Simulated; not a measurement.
# CaMgC2O6, r2SCAN: a self-consistent calculation at fixed positions

Program: an electronic-structure code (development build), plane waves with its own PAW datasets. The cell matches entry 9000105 of the Crystallography Open Database, at 1.037 times its volume per atom.

## Input

Lengths are in Å, energies in eV and positions fractional. Keys for the starting density, mixing and convergence are left out.

```yaml
crystal:
  lattice:
    - [2.433366, 4.21471, 0.0]
    - [-2.433366, 4.21471, 0.0]
    - [0.0, -2.809806, 5.401972]
  atoms:
    - { symbol: Ca, position: [0.0, 0.0, 0.0] }
    - { symbol: Mg, position: [0.5, 0.5, 0.5] }
    - { symbol: C, position: [0.2435, 0.2435, 0.7305] }
    - { symbol: C, position: [0.7565, 0.7565, 0.2695] }
    - { symbol: O, position: [0.4814, 0.9719, 0.732] }
    - { symbol: O, position: [0.2787, 0.4814, 0.732] }
    - { symbol: O, position: [0.9719, 0.2787, 0.732] }
    - { symbol: O, position: [0.5186, 0.0281, 0.268] }
    - { symbol: O, position: [0.7213, 0.5186, 0.268] }
    - { symbol: O, position: [0.0281, 0.7213, 0.268] }
kpoints:
  mp_grid: { grid: [5, 5, 4], shift: [0.5, 0.5, 0.5] }
magnetization:
  spin_polarized: false
scf:
  occupations: { method: gaussian, width: 0.0269 }
  lower_state_search: "off"
hamiltonian:
  pseudopotentials: { kind: paw }
  xc: r2scan
basis:
  ecutwfc: 500
```

## Result

- Free energy: -7670.1803 eV per cell, -767.0180 eV per atom (its zero depends on the PAW datasets)
- Energy extrapolated to zero smearing: -7670.1803 eV per cell
- Valence electrons: 64
- k-points at the start of the run: 50
- Spin: not polarised

Electrons near each atom are the smooth valence density's integral over a sphere (radii in Å: Ca 1.40, Mg 1.40, C 1.06, O 0.95). The spheres may overlap, only waves up to 11 Å⁻¹ are summed, and the values aren't ionic charges.

| Atom | Electrons |
|---|---|
| Ca 1 | 8.39 |
| Mg 2 | 9.25 |
| C 3 | 6.43 |
| C 4 | 6.43 |
| O 5 | 6.08 |
| O 6 | 6.08 |
| O 7 | 6.08 |
| O 8 | 6.08 |
| O 9 | 6.08 |
| O 10 | 6.08 |

Long-wave Fourier components of the smooth valence density, as its integral over the cell times exp(-iG·r), in electrons:

| h k l | d, Å | Re | Im |
|---|---|---|---|
| 0 0 1 | 5.402 | -5.25 | 0.00 |
| 1 0 0 | 4.079 | -2.76 | 0.00 |
| 1 1 -1 | 4.079 | -2.76 | 0.00 |
| 0 1 0 | 4.079 | -2.76 | 0.00 |
| 1 0 -1 | 3.739 | 0.36 | 0.00 |
| 1 1 0 | 3.739 | 0.36 | 0.00 |
| 0 1 -1 | 3.739 | 0.36 | 0.00 |
| 0 1 1 | 2.921 | 24.6 | 0.00 |
| 1 0 1 | 2.921 | 24.6 | 0.00 |
| 1 1 -2 | 2.921 | 24.6 | 0.00 |
| 0 0 2 | 2.701 | -16.3 | 0.00 |
| 1 0 -2 | 2.569 | 2.08 | 0.00 |
| 1 1 1 | 2.569 | 2.08 | 0.00 |
| 0 1 -2 | 2.569 | 2.08 | 0.00 |

This state isn't known to be the ground state.
